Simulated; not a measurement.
# TmV2Si2, a composed functional: a self-consistent calculation at fixed positions

Program: an electronic-structure code (development build), plane waves with its own PAW datasets. The cell is a known structure type with other elements put in, at an estimated volume. It was generated, and needn't be a real material.

## Input

Lengths are in Å, energies in eV and positions fractional. Keys for the starting density, mixing and convergence are left out.

```yaml
crystal:
  lattice:
    - [0.0, 4.15927921, 0.0]
    - [4.15927921, 0.0, 0.0]
    - [2.07964011, 2.07964011, -4.73771247]
  atoms:
    - { symbol: Tm, position: [0.0, 0.0, 0.0] }
    - { symbol: V, position: [0.75, 0.25, 0.5] }
    - { symbol: V, position: [0.25, 0.75, 0.5] }
    - { symbol: Si, position: [0.278, 0.278, 0.444] }
    - { symbol: Si, position: [0.722, 0.722, 0.556] }
kpoints:
  mp_grid: { grid: [5, 5, 4], shift: [0.5, 0.5, 0.5] }
magnetization:
  spin_polarized: false
scf:
  occupations: { method: cold, width: 0.0241 }
  lower_state_search: "off"
hamiltonian:
  pseudopotentials: { kind: paw }
  xc: { exchange: rpw86, correlation: lda }
basis:
  ecutwfc: 420
```

## Result

- Free energy: -20295.3367 eV per cell, -4059.0673 eV per atom (its zero depends on the PAW datasets)
- Energy extrapolated to zero smearing: -20295.3375 eV per cell
- Valence electrons: 57
- k-points at the start of the run: 30
- Spin: not polarised

Electrons near each atom are the smooth valence density's integral over a sphere (radii in Å: Tm 1.40, V 1.40, Si 1.40). The spheres may overlap, only waves up to 11 Å⁻¹ are summed, and the values aren't ionic charges.

| Atom | Electrons |
|---|---|
| Tm 1 | 21.03 |
| V 2 | 13.42 |
| V 3 | 13.42 |
| Si 4 | 4.85 |
| Si 5 | 4.85 |

Long-wave Fourier components of the smooth valence density, as its integral over the cell times exp(-iG·r), in electrons:

| h k l | d, Å | Re | Im |
|---|---|---|---|
| 0 0 1 | 4.738 | -7.18 | 0.00 |
| 0 1 1 | 3.808 | 17.1 | 0.00 |
| 1 0 1 | 3.808 | 17.1 | 0.00 |
| 0 1 0 | 3.808 | 17.1 | 0.00 |
| 1 0 0 | 3.808 | 17.1 | 0.00 |
| 1 -1 0 | 2.941 | 1.32 | 0.00 |
| 1 1 1 | 2.941 | 1.32 | 0.00 |
| 0 1 2 | 2.515 | 14.7 | 0.00 |
| 1 0 2 | 2.515 | 14.7 | 0.00 |
| 0 1 -1 | 2.515 | 14.7 | 0.00 |
| 1 0 -1 | 2.515 | 14.7 | 0.00 |
| 1 1 2 | 2.499 | 27.5 | 0.00 |
| 1 -1 1 | 2.499 | 27.5 | 0.00 |
| 1 -1 -1 | 2.499 | 27.5 | 0.00 |

This state isn't known to be the ground state.
